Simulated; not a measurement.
# BiIn, PBE: a self-consistent calculation at fixed positions

Program: an electronic-structure code (development build), plane waves with its own PAW datasets. The cell is a known structure type with other elements put in, then strained and with its atoms displaced. It was generated, and needn't be a real material.

## Input

Lengths are in Å, energies in eV and positions fractional. Keys for the starting density, mixing and convergence are left out.

```yaml
crystal:
  lattice:
    - [-0.101988, 3.366741, 3.337838]
    - [3.274347, -0.029996, 3.265846]
    - [3.31611, 3.336512, -0.071759]
  atoms:
    - { symbol: Bi, position: [0.295925, 0.27738, 0.255824] }
    - { symbol: In, position: [0.951017, 0.049147, 0.019925] }
kpoints:
  mp_grid: { grid: [5, 5, 5], shift: [0.0, 0.5, 0.0] }
magnetization:
  spin_polarized: false
scf:
  occupations: { method: fermi_dirac }
  lower_state_search: "off"
hamiltonian:
  pseudopotentials: { kind: paw }
  xc: pbe
basis:
  ecutwfc: 420
```

## Result

- Free energy: -17993.9169 eV per cell, -8996.9584 eV per atom (its zero depends on the PAW datasets)
- Energy extrapolated to zero smearing: -17993.9123 eV per cell
- Valence electrons: 28
- k-points at the start of the run: 63
- Spin: not polarised

Electrons near each atom are the smooth valence density's integral over a sphere (radii in Å: Bi 1.40, In 1.40). The spheres may overlap, only waves up to 11 Å⁻¹ are summed, and the values aren't ionic charges.

| Atom | Electrons |
|---|---|
| Bi 1 | 12.96 |
| In 2 | 11.50 |

Long-wave Fourier components of the smooth valence density, as its integral over the cell times exp(-iG·r), in electrons:

| h k l | d, Å | Re | Im |
|---|---|---|---|
| 1 0 0 | 3.947 | 5.90 | -6.96 |
| 0 0 1 | 3.900 | 8.70 | -11.2 |
| 0 1 0 | 3.835 | 6.92 | -12.5 |
| 1 1 1 | 3.789 | 13.6 | 7.46 |
| 1 0 1 | 3.366 | -0.27 | 4.32 |
| 0 1 1 | 3.344 | -1.15 | -1.64 |
| 1 1 0 | 3.335 | 0.34 | 3.88 |
| 1 0 -1 | 2.414 | 11.2 | 1.07 |
| 1 -1 0 | 2.394 | 10.7 | 2.79 |
| 0 1 -1 | 2.370 | 11.6 | -1.87 |
| 2 1 1 | 2.369 | 9.89 | -2.99 |
| 1 1 2 | 2.351 | 10.6 | -4.38 |
| 1 2 1 | 2.312 | 9.63 | -5.90 |
| 1 -1 -1 | 2.051 | 3.93 | 7.82 |

This state isn't known to be the ground state.
